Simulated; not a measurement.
# Au2Br6Y2, PBE: a self-consistent calculation at fixed positions

Program: an electronic-structure code (development build), plane waves with its own PAW datasets. The cell is a known structure type with other elements put in, at an estimated volume. It was generated, and needn't be a real material.

## Input

Lengths are in Å, energies in eV and positions fractional. Keys for the starting density, mixing and convergence are left out.

```yaml
crystal:
  lattice:
    - [0.0, 7.565029, 0.0]
    - [7.565029, 0.0, 0.0]
    - [3.782515, 3.782515, -5.512462]
  atoms:
    - { symbol: Au, position: [0.0, 0.0, 0.0] }
    - { symbol: Au, position: [0.5, 0.5, 0.0] }
    - { symbol: Br, position: [0.222, 0.222, 0.0] }
    - { symbol: Br, position: [0.222, 0.778, 0.0] }
    - { symbol: Br, position: [0.778, 0.778, 0.0] }
    - { symbol: Br, position: [0.778, 0.222, 0.0] }
    - { symbol: Br, position: [0.7122, 0.7122, 0.5756] }
    - { symbol: Br, position: [0.2878, 0.2878, 0.4244] }
    - { symbol: "Y", position: [0.75, 0.25, 0.5] }
    - { symbol: "Y", position: [0.25, 0.75, 0.5] }
kpoints:
  mp_grid: { grid: [3, 3, 3], shift: [0.0, 0.0, 0.0] }
magnetization:
  spin_polarized: false
scf:
  occupations: { method: fermi_dirac }
  lower_state_search: "off"
hamiltonian:
  pseudopotentials: { kind: paw }
  xc: pbe
basis:
  ecutwfc: 420
```

## Result

- Free energy: -50695.4858 eV per cell, -5069.5486 eV per atom (its zero depends on the PAW datasets)
- Energy extrapolated to zero smearing: -50695.2738 eV per cell
- Valence electrons: 102
- k-points at the start of the run: 6
- Spin: not polarised

Electrons near each atom are the smooth valence density's integral over a sphere (radii in Å: Au 1.40, Br 1.40, Y 1.40). The spheres may overlap, only waves up to 11 Å⁻¹ are summed, and the values aren't ionic charges.

| Atom | Electrons |
|---|---|
| Au 1 | 18.24 |
| Au 2 | 18.02 |
| Br 3 | 6.18 |
| Br 4 | 6.18 |
| Br 5 | 6.18 |
| Br 6 | 6.18 |
| Br 7 | 6.17 |
| Br 8 | 6.17 |
| Y 9 | 8.57 |
| Y 10 | 8.57 |

Long-wave Fourier components of the smooth valence density, as its integral over the cell times exp(-iG·r), in electrons:

| h k l | d, Å | Re | Im |
|---|---|---|---|
| 0 1 0 | 6.238 | 1.26 | 0.00 |
| 0 1 1 | 6.238 | 1.26 | 0.00 |
| 1 0 0 | 6.238 | 1.26 | 0.00 |
| 1 0 1 | 6.238 | 1.26 | 0.00 |
| 0 0 1 | 5.513 | 28.3 | 0.00 |
| 1 1 1 | 5.349 | 27.5 | 0.00 |
| 1 -1 0 | 5.349 | 27.5 | 0.00 |
| 1 1 0 | 3.839 | 34.0 | 0.00 |
| 1 1 2 | 3.839 | 34.0 | 0.00 |
| 1 -1 1 | 3.839 | 34.0 | 0.00 |
| 1 -1 -1 | 3.839 | 34.0 | 0.00 |
| 0 2 1 | 3.783 | 33.2 | 0.00 |
| 2 0 1 | 3.783 | 33.2 | 0.00 |
| 0 1 2 | 3.306 | 6.59 | 0.00 |

This state isn't known to be the ground state.
